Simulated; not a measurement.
# Nd4Sn2Zn10, a composed functional: a self-consistent calculation at fixed positions

Program: an electronic-structure code (development build), plane waves with its own PAW datasets. The cell matches entry 4335665 of the Crystallography Open Database, at 1.004 times its volume per atom.

## Input

Lengths are in Å, energies in eV and positions fractional. Keys for the starting density, mixing and convergence are left out.

```yaml
crystal:
  lattice:
    - [4.45514, 0.0, 0.0]
    - [2.22757, -8.26565, 0.0]
    - [0.0, 0.0, -9.077696]
  atoms:
    - { symbol: Nd, position: [0.79598, 0.40804, 0.75] }
    - { symbol: Nd, position: [0.20402, 0.59196, 0.25] }
    - { symbol: Nd, position: [0.0, 0.0, 0.0] }
    - { symbol: Nd, position: [0.0, 0.0, 0.5] }
    - { symbol: Sn, position: [0.44534, 0.10932, 0.75] }
    - { symbol: Sn, position: [0.55466, 0.89068, 0.25] }
    - { symbol: Zn, position: [0.18592, 0.62816, 0.89153] }
    - { symbol: Zn, position: [0.81408, 0.37184, 0.39153] }
    - { symbol: Zn, position: [0.81408, 0.37184, 0.10847] }
    - { symbol: Zn, position: [0.18592, 0.62816, 0.60847] }
    - { symbol: Zn, position: [0.34439, 0.31122, 0.98261] }
    - { symbol: Zn, position: [0.65561, 0.68878, 0.48261] }
    - { symbol: Zn, position: [0.65561, 0.68878, 0.01739] }
    - { symbol: Zn, position: [0.34439, 0.31122, 0.51739] }
    - { symbol: Zn, position: [0.60514, 0.78972, 0.75] }
    - { symbol: Zn, position: [0.39486, 0.21028, 0.25] }
kpoints:
  mp_grid: { grid: [4, 2, 2], shift: [0.5, 0.0, 0.0] }
magnetization:
  spin_polarized: false
scf:
  occupations: { method: fermi_dirac, width: 0.0343 }
  lower_state_search: "off"
hamiltonian:
  pseudopotentials: { kind: paw }
  xc: { exchange: pbe, correlation: lyp }
basis:
  ecutwfc: 420
```

## Result

- Free energy: -74530.4191 eV per cell, -4658.1512 eV per atom (its zero depends on the PAW datasets)
- Energy extrapolated to zero smearing: -74530.2390 eV per cell
- Valence electrons: 204
- k-points at the start of the run: 8
- Spin: not polarised

Electrons near each atom are the smooth valence density's integral over a sphere (radii in Å: Nd 1.40, Sn 1.40, Zn 1.40). The spheres may overlap, only waves up to 11 Å⁻¹ are summed, and the values aren't ionic charges.

| Atom | Electrons |
|---|---|
| Nd 1 | 11.61 |
| Nd 2 | 11.61 |
| Nd 3 | 11.51 |
| Nd 4 | 11.51 |
| Sn 5 | 12.50 |
| Sn 6 | 12.50 |
| Zn 7 | 11.38 |
| Zn 8 | 11.38 |
| Zn 9 | 11.38 |
| Zn 10 | 11.38 |
| Zn 11 | 11.42 |
| Zn 12 | 11.42 |
| Zn 13 | 11.42 |
| Zn 14 | 11.42 |
| Zn 15 | 11.28 |
| Zn 16 | 11.28 |

Long-wave Fourier components of the smooth valence density, as its integral over the cell times exp(-iG·r), in electrons:

| h k l | d, Å | Re | Im |
|---|---|---|---|
| 0 1 0 | 8.266 | -19.0 | 0.00 |
| 0 1 1 | 6.112 | -8.70 | 0.00 |
| 0 1 -1 | 6.112 | 8.70 | 0.00 |
| 0 0 2 | 4.539 | 5.98 | 0.00 |
| 1 0 0 | 4.302 | -18.2 | 0.00 |
| 1 1 0 | 4.302 | -18.2 | 0.00 |
| 0 2 0 | 4.133 | -17.6 | 0.00 |
| 0 1 2 | 3.978 | -7.89 | 0.00 |
| 0 1 -2 | 3.978 | -7.89 | 0.00 |
| 1 0 1 | 3.887 | 4.19 | 0.00 |
| 1 0 -1 | 3.887 | -4.19 | 0.00 |
| 1 1 1 | 3.887 | -4.19 | 0.00 |
| 1 1 -1 | 3.887 | 4.19 | 0.00 |
| 0 2 1 | 3.761 | 15.8 | 0.00 |

This state isn't known to be the ground state.
